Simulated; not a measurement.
# Pr3VN, PBE: a self-consistent calculation at fixed positions

Program: an electronic-structure code (development build), plane waves with its own PAW datasets. The cell is a known structure type with other elements put in, at an estimated volume. It was generated, and needn't be a real material.

## Input

Lengths are in Å, energies in eV and positions fractional. Keys for the starting density, mixing and convergence are left out.

```yaml
crystal:
  lattice:
    - [4.837471, 0.0, 0.0]
    - [0.0, 4.837471, 0.0]
    - [0.0, 0.0, 4.837471]
  atoms:
    - { symbol: Pr, position: [0.5, 0.5, 0.0], spin: 2, spin_axis: [0.0, 0.0, 1.0] }
    - { symbol: Pr, position: [0.0, 0.5, 0.5], spin: -2, spin_axis: [0.0, 0.0, 1.0] }
    - { symbol: Pr, position: [0.5, 0.0, 0.5], spin: 2, spin_axis: [0.0, 0.0, 1.0] }
    - { symbol: V, position: [0.0, 0.0, 0.0], spin: -2, spin_axis: [0.0, 0.0, 1.0] }
    - { symbol: "N", position: [0.5, 0.5, 0.5] }
kpoints:
  mp_grid: { grid: [4, 4, 4], shift: [0.5, 0.5, 0.5] }
magnetization:
  noncollinear: true
  spin_orbit: false
scf:
  occupations: { method: fermi_dirac }
hamiltonian:
  pseudopotentials: { kind: paw }
  xc: pbe
basis:
  ecutwfc: 420
```

## Result

- Free energy: -24101.5142 eV per cell, -4820.3028 eV per atom (its zero depends on the PAW datasets)
- Energy extrapolated to zero smearing: -24101.2088 eV per cell
- Valence electrons: 57
- k-points at the start of the run: 6
- Spin: spinor wavefunctions
- Total spin moment of the cell: about (0.0, 0.0, -0.5) μB

Electrons near each atom are the smooth valence density's integral over a sphere (radii in Å: Pr 1.40, V 1.40, N 1.02). The spheres may overlap, only waves up to 11 Å⁻¹ are summed, and the values aren't ionic charges. The spin moments are the program's own, under a smooth weight round each atom that overlaps its neighbours', so an atom can show some of a neighbour's spin and they needn't add up to the total.

| Atom | Electrons | Spin moment (x, y, z), μB |
|---|---|---|
| Pr 1 | 10.59 | 0.00, 0.00, 1.79 |
| Pr 2 | 10.59 | 0.00, 0.00, -1.70 |
| Pr 3 | 10.59 | 0.00, 0.00, 1.79 |
| V 4 | 11.80 | 0.00, 0.00, -2.15 |
| N 5 | 4.92 | 0.00, 0.00, -0.01 |

Long-wave Fourier components of the smooth valence density, as its integral over the cell times exp(-iG·r), in electrons:

| h k l | d, Å | Re | Im |
|---|---|---|---|
| 0 0 1 | 4.838 | -2.73 | 0.00 |
| 0 1 0 | 4.838 | -2.73 | 0.00 |
| 1 0 0 | 4.838 | -2.74 | 0.00 |
| 0 1 1 | 3.421 | 6.25 | 0.00 |
| 0 1 -1 | 3.421 | 6.25 | 0.00 |
| 1 0 1 | 3.421 | 6.24 | 0.00 |
| 1 0 -1 | 3.421 | 6.24 | 0.00 |
| 1 1 0 | 3.421 | 6.24 | 0.00 |
| 1 -1 0 | 3.421 | 6.24 | 0.00 |
| 1 1 1 | 2.793 | 19.6 | 0.00 |
| 1 1 -1 | 2.793 | 19.6 | 0.00 |
| 1 -1 1 | 2.793 | 19.6 | 0.00 |
| 1 -1 -1 | 2.793 | 19.6 | 0.00 |
| 0 0 2 | 2.419 | 21.5 | 0.00 |

A later search on this cell and these settings reached a state 30 meV per atom lower, so the state above isn't the ground state. An open f shell has many self-consistent states, and a run often ends in a higher one.
